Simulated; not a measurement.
# Pt2Cs4Cl12Br, PBE: a self-consistent calculation at fixed positions

Program: an electronic-structure code (development build), plane waves with its own PAW datasets. The cell is a crystal's, with a point defect. It was generated, and needn't be a real material.

## Input

Lengths are in Å, energies in eV and positions fractional. Keys for the starting density, mixing and convergence are left out.

```yaml
crystal:
  lattice:
    - [-5.022896, 0.08623, 4.972069]
    - [5.075583, -0.056751, 5.024756]
    - [-0.142981, 10.076121, 0.029479]
  atoms:
    - { symbol: Pt, position: [0.979023, 0.021441, 0.033504] }
    - { symbol: Pt, position: [0.50149, 0.518251, 0.503156] }
    - { symbol: Cs, position: [0.980977, 0.534232, 0.255165] }
    - { symbol: Cs, position: [0.504221, 0.999681, 0.746148] }
    - { symbol: Cs, position: [0.043859, 0.52485, 0.744135] }
    - { symbol: Cs, position: [0.552487, 0.005568, 0.251893] }
    - { symbol: Cl, position: [0.249649, 0.694795, 0.488434] }
    - { symbol: Cl, position: [0.762362, 0.260242, 0.009656] }
    - { symbol: Cl, position: [0.98053, 0.017723, 0.237642] }
    - { symbol: Cl, position: [0.502739, 0.515438, 0.734232] }
    - { symbol: Cl, position: [0.247839, 0.745658, 0.005173] }
    - { symbol: Cl, position: [0.748322, 0.245042, 0.49294] }
    - { symbol: Cl, position: [0.009933, 0.990716, 0.768628] }
    - { symbol: Cl, position: [0.509949, 0.482918, 0.261376] }
    - { symbol: Cl, position: [0.25289, 0.225751, 0.986396] }
    - { symbol: Cl, position: [0.706279, 0.731423, 0.506626] }
    - { symbol: Cl, position: [0.263702, 0.268409, 0.481185] }
    - { symbol: Cl, position: [0.792181, 0.765543, 0.01022] }
    - { symbol: Br, position: [0.457496, 0.472645, 0.978827] }
kpoints:
  mp_grid: { grid: [3, 3, 2], shift: [0.5, 0.0, 0.5] }
magnetization:
  spin_polarized: false
scf:
  occupations: { method: fermi_dirac }
  lower_state_search: "off"
hamiltonian:
  pseudopotentials: { kind: paw }
  xc: pbe
basis:
  ecutwfc: 420
```

## Result

- Free energy: -63482.5479 eV per cell, -3341.1867 eV per atom (its zero depends on the PAW datasets)
- Energy extrapolated to zero smearing: -63482.4804 eV per cell
- Valence electrons: 163
- k-points at the start of the run: 9
- Spin: not polarised

Electrons near each atom are the smooth valence density's integral over a sphere (radii in Å: Pt 1.40, Cs 1.40, Cl 1.28, Br 1.40). The spheres may overlap, only waves up to 11 Å⁻¹ are summed, and the values aren't ionic charges.

| Atom | Electrons |
|---|---|
| Pt 1 | 17.27 |
| Pt 2 | 17.31 |
| Cs 3 | 6.72 |
| Cs 4 | 6.70 |
| Cs 5 | 6.71 |
| Cs 6 | 6.73 |
| Cl 7 | 6.34 |
| Cl 8 | 6.27 |
| Cl 9 | 6.53 |
| Cl 10 | 6.31 |
| Cl 11 | 6.18 |
| Cl 12 | 6.15 |
| Cl 13 | 6.16 |
| Cl 14 | 6.22 |
| Cl 15 | 6.28 |
| Cl 16 | 6.49 |
| Cl 17 | 6.20 |
| Cl 18 | 6.30 |
| Br 19 | 6.12 |

Long-wave Fourier components of the smooth valence density, as its integral over the cell times exp(-iG·r), in electrons:

| h k l | d, Å | Re | Im |
|---|---|---|---|
| 0 0 1 | 10.073 | 5.20 | -4.16 |
| 0 1 0 | 7.141 | -7.91 | 0.31 |
| 1 0 0 | 7.066 | -5.90 | 2.60 |
| 0 1 -1 | 5.869 | 33.9 | -0.34 |
| 1 0 1 | 5.851 | 37.6 | -4.26 |
| 0 1 1 | 5.783 | 28.8 | -7.97 |
| 1 0 -1 | 5.720 | 24.8 | 5.03 |
| 1 -1 0 | 5.048 | 32.6 | 7.97 |
| 0 0 2 | 5.037 | 31.2 | -4.07 |
| 1 1 0 | 4.998 | 33.7 | 6.85 |
| 1 -1 1 | 4.565 | 4.46 | -3.31 |
| 1 1 1 | 4.488 | 6.02 | 0.38 |
| 1 1 -1 | 4.466 | 3.63 | 5.90 |
| 1 -1 -1 | 4.462 | 3.66 | -0.35 |

This state isn't known to be the ground state.
